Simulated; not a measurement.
# Y2K2S4, a composed functional: a self-consistent calculation at fixed positions

Program: an electronic-structure code (development build), plane waves with its own PAW datasets. The cell is strained, with displaced atoms. It was generated, and needn't be a real material.

## Input

Lengths are in Å, energies in eV and positions fractional. Keys for the starting density, mixing and convergence are left out.

```yaml
crystal:
  lattice:
    - [6.09615, 3.706528, 0.111375]
    - [-1.961456, 3.584255, -0.043199]
    - [0.104891, -2.419421, 7.395168]
  atoms:
    - { symbol: "Y", position: [0.250346, 0.701678, 0.507846] }
    - { symbol: "Y", position: [0.762994, 0.253525, 0.500229] }
    - { symbol: K, position: [0.990546, 0.989822, 0.002621] }
    - { symbol: K, position: [0.484796, 0.508997, 0.005095] }
    - { symbol: S, position: [0.110199, 0.361349, 0.705865] }
    - { symbol: S, position: [0.634988, 0.808868, 0.70429] }
    - { symbol: S, position: [0.349668, 0.087893, 0.287576] }
    - { symbol: S, position: [0.89379, 0.647241, 0.306136] }
kpoints:
  mp_grid: { grid: [3, 5, 3], shift: [0.0, 0.0, 0.5] }
magnetization:
  spin_polarized: false
scf:
  occupations: { method: fermi_dirac }
  lower_state_search: "off"
hamiltonian:
  pseudopotentials: { kind: paw }
  xc: { exchange: { rpbe: 0.21, b88: 0.79 }, correlation: pbe }
basis:
  ecutwfc: 420
```

## Result

- Free energy: -14443.0881 eV per cell, -1805.3860 eV per atom (its zero depends on the PAW datasets)
- Energy extrapolated to zero smearing: -14443.0881 eV per cell
- Valence electrons: 64
- k-points at the start of the run: 23
- Spin: not polarised

Electrons near each atom are the smooth valence density's integral over a sphere (radii in Å: Y 1.40, K 1.40, S 1.32). The spheres may overlap, only waves up to 11 Å⁻¹ are summed, and the values aren't ionic charges.

| Atom | Electrons |
|---|---|
| Y 1 | 8.78 |
| Y 2 | 8.81 |
| K 3 | 7.86 |
| K 4 | 7.85 |
| S 5 | 5.40 |
| S 6 | 5.38 |
| S 7 | 5.35 |
| S 8 | 5.40 |

Long-wave Fourier components of the smooth valence density, as the integral over the cell of the density times exp(-iG·r), in electrons:

| h k l | d, Å | Re | Im |
|---|---|---|---|
| 0 0 1 | 7.388 | -9.03 | 0.13 |
| 1 0 0 | 7.070 | 2.41 | -0.75 |
| 1 0 -1 | 5.468 | -0.20 | -0.36 |
| 1 0 1 | 4.810 | -2.44 | -0.70 |
| 0 1 -1 | 3.956 | 2.49 | 2.38 |
| 0 1 0 | 3.911 | -2.32 | 2.17 |
| 0 0 2 | 3.694 | 12.4 | -1.10 |
| 1 1 -1 | 3.568 | 2.15 | 0.39 |
| 2 0 0 | 3.535 | -0.84 | 2.64 |
| 1 0 -2 | 3.460 | 0.42 | -0.47 |
| 1 1 0 | 3.432 | 10.2 | -0.11 |
| 1 -1 0 | 3.413 | 1.02 | 2.60 |
| 2 0 -1 | 3.360 | 10.5 | 0.80 |
| 1 -1 1 | 3.347 | 10.0 | -0.11 |

This state isn't known to be the ground state.
